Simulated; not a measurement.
# Cl2B2N2H10, PBE: a self-consistent calculation at fixed positions

Program: an electronic-structure code (development build), plane waves with its own PAW datasets. The cell is strained, with displaced atoms. It was generated, and needn't be a real material.

## Input

Lengths are in Å, energies in eV and positions fractional. Keys for the starting density, mixing and convergence are left out.

```yaml
crystal:
  lattice:
    - [3.416028, 2.994027, 0.091844]
    - [3.28927, -2.850579, -0.030269]
    - [-0.076167, -0.170939, -8.384728]
  atoms:
    - { symbol: Cl, position: [0.656254, 0.342923, 0.153803] }
    - { symbol: Cl, position: [0.34735, 0.655552, 0.659295] }
    - { symbol: B, position: [0.861701, 0.147009, 0.978095] }
    - { symbol: B, position: [0.144503, 0.850515, 0.479284] }
    - { symbol: "N", position: [0.110684, 0.891391, 0.047988] }
    - { symbol: "N", position: [0.894443, 0.101999, 0.549695] }
    - { symbol: H, position: [0.968267, 0.319285, 0.908047] }
    - { symbol: H, position: [0.03673, 0.679552, 0.408095] }
    - { symbol: H, position: [0.684931, 0.030839, 0.906827] }
    - { symbol: H, position: [0.313527, 0.973563, 0.41088] }
    - { symbol: H, position: [0.216128, 0.787472, 0.951395] }
    - { symbol: H, position: [0.78728, 0.216978, 0.453681] }
    - { symbol: H, position: [0.011112, 0.740058, 0.117093] }
    - { symbol: H, position: [0.982081, 0.251128, 0.620015] }
    - { symbol: H, position: [0.254096, 0.994881, 0.114426] }
    - { symbol: H, position: [0.750546, 0.012206, 0.614074] }
kpoints:
  mp_grid: { grid: [4, 4, 2], shift: [0.5, 0.0, 0.5] }
magnetization:
  spin_polarized: false
scf:
  occupations: { method: fermi_dirac }
  lower_state_search: "off"
hamiltonian:
  pseudopotentials: { kind: paw }
  xc: pbe
basis:
  ecutwfc: 420
```

## Result

- Free energy: -3404.5628 eV per cell, -212.7852 eV per atom (its zero depends on the PAW datasets)
- Energy extrapolated to zero smearing: -3404.5628 eV per cell
- Valence electrons: 40
- k-points at the start of the run: 16
- Spin: not polarised

Electrons near each atom are the smooth valence density's integral over a sphere (radii in Å: Cl 1.28, B 1.15, N 1.02, H 0.66). The spheres may overlap, only waves up to 11 Å⁻¹ are summed, and the values aren't ionic charges.

| Atom | Electrons |
|---|---|
| Cl 1 | 6.30 |
| Cl 2 | 6.33 |
| B 3 | 3.80 |
| B 4 | 3.79 |
| N 5 | 5.61 |
| N 6 | 5.66 |
| H 7 | 0.87 |
| H 8 | 0.88 |
| H 9 | 0.84 |
| H 10 | 0.84 |
| H 11 | 0.91 |
| H 12 | 0.95 |
| H 13 | 0.92 |
| H 14 | 0.99 |
| H 15 | 0.99 |
| H 16 | 1.02 |

Long-wave Fourier components of the smooth valence density, as its integral over the cell times exp(-iG·r), in electrons:

| h k l | d, Å | Re | Im |
|---|---|---|---|
| 0 0 1 | 8.378 | 0.19 | 0.24 |
| 1 0 0 | 4.497 | 6.06 | -0.08 |
| 0 1 0 | 4.311 | 5.99 | 0.05 |
| 0 0 2 | 4.189 | 9.56 | -11.6 |
| 1 0 -1 | 4.035 | -3.04 | 1.82 |
| 1 0 1 | 3.893 | 2.77 | 1.62 |
| 0 1 1 | 3.864 | -3.07 | -1.80 |
| 0 1 -1 | 3.804 | 2.72 | -1.82 |
| 1 1 0 | 3.350 | 19.2 | -0.07 |
| 1 0 -2 | 3.133 | 8.39 | -1.16 |
| 1 1 -1 | 3.129 | -0.04 | -0.39 |
| 1 1 1 | 3.092 | 0.09 | -0.03 |
| 0 1 2 | 3.034 | 8.17 | 0.82 |
| 1 0 2 | 3.002 | 8.32 | 1.04 |

This state isn't known to be the ground state.
